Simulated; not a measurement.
# Mo2Co6, r2SCAN with spin-orbit coupling: a self-consistent calculation at fixed positions

Program: an electronic-structure code (development build), plane waves with its own PAW datasets. The cell is strained, with displaced atoms. It was generated, and needn't be a real material.

## Input

Lengths are in Å, energies in eV and positions fractional. Keys for the starting density, mixing and convergence are left out.

```yaml
crystal:
  lattice:
    - [5.198069, -0.009403, -0.011745]
    - [-2.607178, 4.513109, -0.013004]
    - [-0.009426, -0.017493, 4.16252]
  atoms:
    - { symbol: Mo, position: [0.343863, 0.665807, 0.236461] }
    - { symbol: Mo, position: [0.690919, 0.3451, 0.755965] }
    - { symbol: Co, position: [0.840223, 0.660767, 0.24698] }
    - { symbol: Co, position: [0.179413, 0.856273, 0.75597] }
    - { symbol: Co, position: [0.33809, 0.158059, 0.242051] }
    - { symbol: Co, position: [0.1519, 0.317955, 0.746946] }
    - { symbol: Co, position: [0.841603, 0.1785, 0.25241] }
    - { symbol: Co, position: [0.667642, 0.814643, 0.746979] }
kpoints:
  mp_grid: { grid: [4, 4, 4], shift: [0.0, 0.0, 0.0] }
magnetization:
  noncollinear: true
  spin_orbit: true
scf:
  occupations: { method: fermi_dirac, width: 0.0462 }
hamiltonian:
  pseudopotentials: { kind: paw_fr }
  xc: r2scan
basis:
  ecutwfc: 500
```

## Result

- Free energy: -40702.6189 eV per cell, -5087.8274 eV per atom (its zero depends on the PAW datasets)
- Energy extrapolated to zero smearing: -40702.5845 eV per cell
- Valence electrons: 130
- k-points at the start of the run: 36
- Spin: spinor wavefunctions, with every site's spin moment under 0.01 μB

Electrons near each atom are the smooth valence density's integral over a sphere (radii in Å: Mo 1.40, Co 1.39). The spheres may overlap, only waves up to 11 Å⁻¹ are summed, and the values aren't ionic charges.

| Atom | Electrons |
|---|---|
| Mo 1 | 12.78 |
| Mo 2 | 12.85 |
| Co 3 | 17.09 |
| Co 4 | 17.04 |
| Co 5 | 17.03 |
| Co 6 | 17.05 |
| Co 7 | 17.09 |
| Co 8 | 17.08 |

Long-wave Fourier components of the smooth valence density, as its integral over the cell times exp(-iG·r), in electrons:

| h k l | d, Å | Re | Im |
|---|---|---|---|
| 1 -1 0 | 4.510 | 4.15 | -1.98 |
| 0 1 0 | 4.508 | 4.23 | -1.06 |
| 1 0 0 | 4.496 | 6.09 | 0.80 |
| 0 0 1 | 4.162 | 2.01 | 0.04 |
| 0 1 -1 | 3.071 | 8.23 | -0.91 |
| 1 0 -1 | 3.067 | -8.30 | -2.17 |
| 1 -1 1 | 3.059 | -8.95 | 1.73 |
| 1 -1 -1 | 3.058 | 8.02 | -4.61 |
| 0 1 1 | 3.046 | -8.39 | 2.02 |
| 1 0 1 | 3.042 | 7.13 | -0.29 |
| 1 -2 0 | 2.606 | -10.3 | -5.95 |
| 2 -1 0 | 2.599 | -10.5 | 0.60 |
| 1 1 0 | 2.598 | -10.6 | -9.64 |
| 2 -2 0 | 2.255 | -37.8 | 2.83 |

A later search on this cell and these settings reached a state 91 meV per atom lower, so the state above isn't the ground state.
